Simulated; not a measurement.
# O6Lu6B2, PBE: a self-consistent calculation at fixed positions

Program: an electronic-structure code (development build), plane waves with its own PAW datasets. The cell is disordered. It was generated, and needn't be a real material.

## Input

Lengths are in Å, energies in eV and positions fractional. Keys for the starting density, mixing and convergence are left out.

```yaml
crystal:
  lattice:
    - [6.155703, -0.367989, -0.22141]
    - [-0.746214, 5.858153, -0.693783]
    - [0.887354, 0.334498, 5.545368]
  atoms:
    - { symbol: O, position: [0.881503, 0.144367, 0.244163] }
    - { symbol: O, position: [0.601575, 0.087774, 0.889508] }
    - { symbol: Lu, position: [0.013191, 0.165024, 0.62192] }
    - { symbol: Lu, position: [0.411771, 0.924017, 0.56544] }
    - { symbol: Lu, position: [0.379542, 0.633922, 0.101691] }
    - { symbol: Lu, position: [0.896548, 0.542897, 0.284394] }
    - { symbol: O, position: [0.772536, 0.874662, 0.440196] }
    - { symbol: O, position: [0.689743, 0.232603, 0.480141] }
    - { symbol: O, position: [0.817799, 0.334751, 0.936749] }
    - { symbol: O, position: [0.164176, 0.801825, 0.886441] }
    - { symbol: B, position: [0.475199, 0.430233, 0.698675] }
    - { symbol: B, position: [0.248081, 0.520804, 0.506946] }
    - { symbol: Lu, position: [0.272229, 0.120172, 0.132511] }
    - { symbol: Lu, position: [0.808998, 0.695911, 0.801227] }
kpoints:
  mp_grid: { grid: [3, 3, 3], shift: [0.0, 0.0, 0.0] }
magnetization:
  spin_polarized: false
scf:
  occupations: { method: fermi_dirac }
  lower_state_search: "off"
hamiltonian:
  pseudopotentials: { kind: paw }
  xc: pbe
basis:
  ecutwfc: 420
```

## Result

- Free energy: -92107.6602 eV per cell, -6579.1186 eV per atom (its zero depends on the PAW datasets)
- Energy extrapolated to zero smearing: -92107.5368 eV per cell
- Valence electrons: 192
- k-points at the start of the run: 14
- Spin: not polarised

Electrons near each atom are the smooth valence density's integral over a sphere (radii in Å: O 0.95, Lu 1.40, B 1.15). The spheres may overlap, only waves up to 11 Å⁻¹ are summed, and the values aren't ionic charges.

| Atom | Electrons |
|---|---|
| O 1 | 5.53 |
| O 2 | 5.51 |
| Lu 3 | 23.11 |
| Lu 4 | 23.14 |
| Lu 5 | 23.15 |
| Lu 6 | 23.07 |
| O 7 | 5.61 |
| O 8 | 5.55 |
| O 9 | 5.55 |
| O 10 | 5.67 |
| B 11 | 2.44 |
| B 12 | 2.70 |
| Lu 13 | 23.00 |
| Lu 14 | 23.08 |

Long-wave Fourier components of the smooth valence density, as its integral over the cell times exp(-iG·r), in electrons:

| h k l | d, Å | Re | Im |
|---|---|---|---|
| 1 0 0 | 6.035 | 10.9 | -1.48 |
| 0 1 0 | 5.840 | 10.5 | 10.0 |
| 0 0 1 | 5.577 | -1.53 | -2.49 |
| 1 -1 0 | 4.613 | -7.86 | -6.21 |
| 1 0 1 | 4.333 | -29.3 | -11.0 |
| 0 1 -1 | 4.152 | -13.5 | -9.74 |
| 0 1 1 | 3.925 | -29.0 | 30.0 |
| 1 0 -1 | 3.894 | 7.01 | -16.7 |
| 1 1 0 | 3.876 | -20.9 | -44.7 |
| 1 -1 1 | 3.798 | 8.93 | -0.39 |
| 1 -1 -1 | 3.353 | 17.3 | -21.8 |
| 1 1 1 | 3.231 | 7.64 | 12.3 |
| 1 1 -1 | 3.137 | 9.04 | 10.9 |
| 2 0 0 | 3.018 | -10.2 | 61.0 |

This state isn't known to be the ground state.
